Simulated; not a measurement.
# Sb4Cu2Pr2, PBE: a self-consistent calculation at fixed positions

Program: an electronic-structure code (development build), plane waves with its own PAW datasets. The cell is strained, with displaced atoms. It was generated, and needn't be a real material.

## Input

Lengths are in Å, energies in eV and positions fractional. Keys for the starting density, mixing and convergence are left out.

```yaml
crystal:
  lattice:
    - [4.177273, 0.167439, 0.051176]
    - [0.167439, 4.263178, -0.077054]
    - [0.120807, -0.181897, 10.242038]
  atoms:
    - { symbol: Sb, position: [0.287398, 0.222426, 0.680962] }
    - { symbol: Sb, position: [0.759716, 0.757486, 0.347953] }
    - { symbol: Cu, position: [0.759862, 0.266961, 0.984771] }
    - { symbol: Cu, position: [0.25903, 0.73582, 0.003991] }
    - { symbol: Pr, position: [0.248956, 0.308901, 0.259698] }
    - { symbol: Pr, position: [0.801818, 0.72744, 0.75569] }
    - { symbol: Sb, position: [0.770859, 0.274469, 0.524331] }
    - { symbol: Sb, position: [0.278797, 0.733392, 0.497824] }
kpoints:
  mp_grid: { grid: [4, 4, 2], shift: [0.5, 0.5, 0.5] }
magnetization:
  spin_polarized: false
scf:
  occupations: { method: fermi_dirac }
  lower_state_search: "off"
hamiltonian:
  pseudopotentials: { kind: paw }
  xc: pbe
basis:
  ecutwfc: 420
```

## Result

- Free energy: -53050.3825 eV per cell, -6631.2978 eV per atom (its zero depends on the PAW datasets)
- Energy extrapolated to zero smearing: -53049.9693 eV per cell
- Valence electrons: 124
- k-points at the start of the run: 16
- Spin: not polarised

Electrons near each atom are the smooth valence density's integral over a sphere (radii in Å: Sb 1.40, Cu 1.40, Pr 1.40). The spheres may overlap, only waves up to 11 Å⁻¹ are summed, and the values aren't ionic charges.

| Atom | Electrons |
|---|---|
| Sb 1 | 13.53 |
| Sb 2 | 13.61 |
| Cu 3 | 18.12 |
| Cu 4 | 18.11 |
| Pr 5 | 10.55 |
| Pr 6 | 10.58 |
| Sb 7 | 13.61 |
| Sb 8 | 13.62 |

Long-wave Fourier components of the smooth valence density, as its integral over the cell times exp(-iG·r), in electrons:

| h k l | d, Å | Re | Im |
|---|---|---|---|
| 0 0 1 | 10.235 | -5.70 | 4.59 |
| 0 0 2 | 5.117 | 27.1 | 3.12 |
| 0 1 0 | 4.251 | -7.87 | 0.77 |
| 1 0 0 | 4.166 | 0.32 | -0.03 |
| 0 1 -1 | 3.979 | -8.66 | -3.78 |
| 1 0 1 | 3.895 | 1.06 | -1.15 |
| 0 1 1 | 3.875 | 6.16 | 1.46 |
| 1 0 -1 | 3.824 | 1.51 | -1.00 |
| 0 0 3 | 3.412 | 31.2 | 1.73 |
| 0 1 -2 | 3.332 | 11.9 | 4.33 |
| 1 0 2 | 3.273 | -17.3 | 4.62 |
| 0 1 2 | 3.212 | -18.2 | 2.18 |
| 1 0 -2 | 3.190 | 14.5 | 0.30 |
| 1 1 0 | 3.102 | 17.7 | -0.54 |

This state isn't known to be the ground state.
